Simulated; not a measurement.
# Au6In2, PBE: a self-consistent calculation at fixed positions

Program: an electronic-structure code (development build), plane waves with its own PAW datasets. The cell matches entry 1510500 of the Crystallography Open Database, at 1.008 times its volume per atom.

## Input

Lengths are in Å, energies in eV and positions fractional. Keys for the starting density, mixing and convergence are left out.

```yaml
crystal:
  lattice:
    - [5.880417, 0.0, 0.0]
    - [0.0, 4.759287, 0.0]
    - [0.0, 0.0, 5.182468]
  atoms:
    - { symbol: Au, position: [0.0, 0.5, 0.67] }
    - { symbol: Au, position: [0.5, 0.0, 0.33] }
    - { symbol: In, position: [0.0, 0.0, 0.33] }
    - { symbol: In, position: [0.5, 0.5, 0.67] }
    - { symbol: Au, position: [0.25, 0.0, 0.833] }
    - { symbol: Au, position: [0.75, 0.0, 0.833] }
    - { symbol: Au, position: [0.75, 0.5, 0.167] }
    - { symbol: Au, position: [0.25, 0.5, 0.167] }
kpoints:
  mp_grid: { grid: [3, 4, 4], shift: [0.5, 0.5, 0.0] }
magnetization:
  spin_polarized: false
scf:
  occupations: { method: fermi_dirac }
  lower_state_search: "off"
hamiltonian:
  pseudopotentials: { kind: paw }
  xc: pbe
basis:
  ecutwfc: 420
```

## Result

- Free energy: -90092.4139 eV per cell, -11261.5517 eV per atom (its zero depends on the PAW datasets)
- Energy extrapolated to zero smearing: -90092.3503 eV per cell
- Valence electrons: 140
- k-points at the start of the run: 12
- Spin: not polarised

Electrons near each atom are the smooth valence density's integral over a sphere (radii in Å: Au 1.40, In 1.40). The spheres may overlap, only waves up to 11 Å⁻¹ are summed, and the values aren't ionic charges.

| Atom | Electrons |
|---|---|
| Au 1 | 17.85 |
| Au 2 | 17.85 |
| In 3 | 11.47 |
| In 4 | 11.47 |
| Au 5 | 17.86 |
| Au 6 | 17.86 |
| Au 7 | 17.86 |
| Au 8 | 17.86 |

Long-wave Fourier components of the smooth valence density, as its integral over the cell times exp(-iG·r), in electrons:

| h k l | d, Å | Re | Im |
|---|---|---|---|
| 0 0 1 | 5.183 | 6.32 | 0.00 |
| 1 0 1 | 3.888 | 0.00 | 8.72 |
| 1 0 -1 | 3.888 | 0.00 | -8.72 |
| 1 1 0 | 3.700 | -9.72 | 0.00 |
| 1 -1 0 | 3.700 | -9.72 | 0.00 |
| 0 1 1 | 3.505 | 0.00 | 7.78 |
| 0 1 -1 | 3.505 | 0.00 | -7.78 |
| 1 1 1 | 3.011 | 4.06 | 0.00 |
| 1 1 -1 | 3.011 | 4.06 | 0.00 |
| 1 -1 1 | 3.011 | 4.06 | 0.00 |
| 1 -1 -1 | 3.011 | 4.06 | 0.00 |
| 2 0 0 | 2.940 | -8.21 | 0.00 |
| 0 0 2 | 2.591 | -38.2 | 0.00 |
| 2 0 1 | 2.557 | -35.6 | 0.00 |

This state isn't known to be the ground state.
